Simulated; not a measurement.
# PClBa2, PBE: a self-consistent calculation at fixed positions

Program: an electronic-structure code (development build), plane waves with its own PAW datasets. The cell matches entry 1541841 of the Crystallography Open Database, at 1.043 times its volume per atom.

## Input

Lengths are in Å, energies in eV and positions fractional. Keys for the starting density, mixing and convergence are left out.

```yaml
crystal:
  lattice:
    - [2.348311, 4.06739, 0.0]
    - [-2.348311, 4.06739, 0.0]
    - [-2.348311, 1.355793, 7.677268]
  atoms:
    - { symbol: P, position: [0.5, 0.0, 0.5] }
    - { symbol: Cl, position: [0.0, 0.0, 0.0] }
    - { symbol: Ba, position: [0.245, 0.51, 0.735] }
    - { symbol: Ba, position: [0.755, 0.49, 0.265] }
kpoints:
  mp_grid: { grid: [5, 5, 3], shift: [0.0, 0.5, 0.5] }
magnetization:
  spin_polarized: false
scf:
  occupations: { method: fermi_dirac }
  lower_state_search: "off"
hamiltonian:
  pseudopotentials: { kind: paw }
  xc: pbe
basis:
  ecutwfc: 420
```

## Result

- Free energy: -13741.0021 eV per cell, -3435.2505 eV per atom (its zero depends on the PAW datasets)
- Energy extrapolated to zero smearing: -13741.0013 eV per cell
- Valence electrons: 32
- k-points at the start of the run: 24
- Spin: not polarised

Electrons near each atom are the smooth valence density's integral over a sphere (radii in Å: P 1.39, Cl 1.28, Ba 1.40). The spheres may overlap, only waves up to 11 Å⁻¹ are summed, and the values aren't ionic charges.

| Atom | Electrons |
|---|---|
| P 1 | 4.36 |
| Cl 2 | 6.21 |
| Ba 3 | 7.35 |
| Ba 4 | 7.35 |

Long-wave Fourier components of the smooth valence density, as its integral over the cell times exp(-iG·r), in electrons:

| h k l | d, Å | Re | Im |
|---|---|---|---|
| 0 0 1 | 7.677 | 0.11 | 0.00 |
| 1 1 0 | 4.005 | 2.12 | 0.00 |
| 1 0 0 | 4.005 | 2.12 | 0.00 |
| 0 1 1 | 4.005 | 2.12 | 0.00 |
| 0 0 2 | 3.839 | -2.21 | 0.00 |
| 0 1 0 | 3.835 | -2.29 | 0.00 |
| 1 0 -1 | 3.835 | -2.29 | 0.00 |
| 1 1 1 | 3.835 | -2.29 | 0.00 |
| 1 1 -1 | 3.322 | 14.4 | 0.00 |
| 1 0 1 | 3.322 | 14.4 | 0.00 |
| 0 1 2 | 3.322 | 14.4 | 0.00 |
| 1 0 -2 | 3.049 | 2.83 | 0.00 |
| 1 1 2 | 3.049 | 2.83 | 0.00 |
| 0 1 -1 | 3.049 | 2.83 | 0.00 |

This state isn't known to be the ground state.
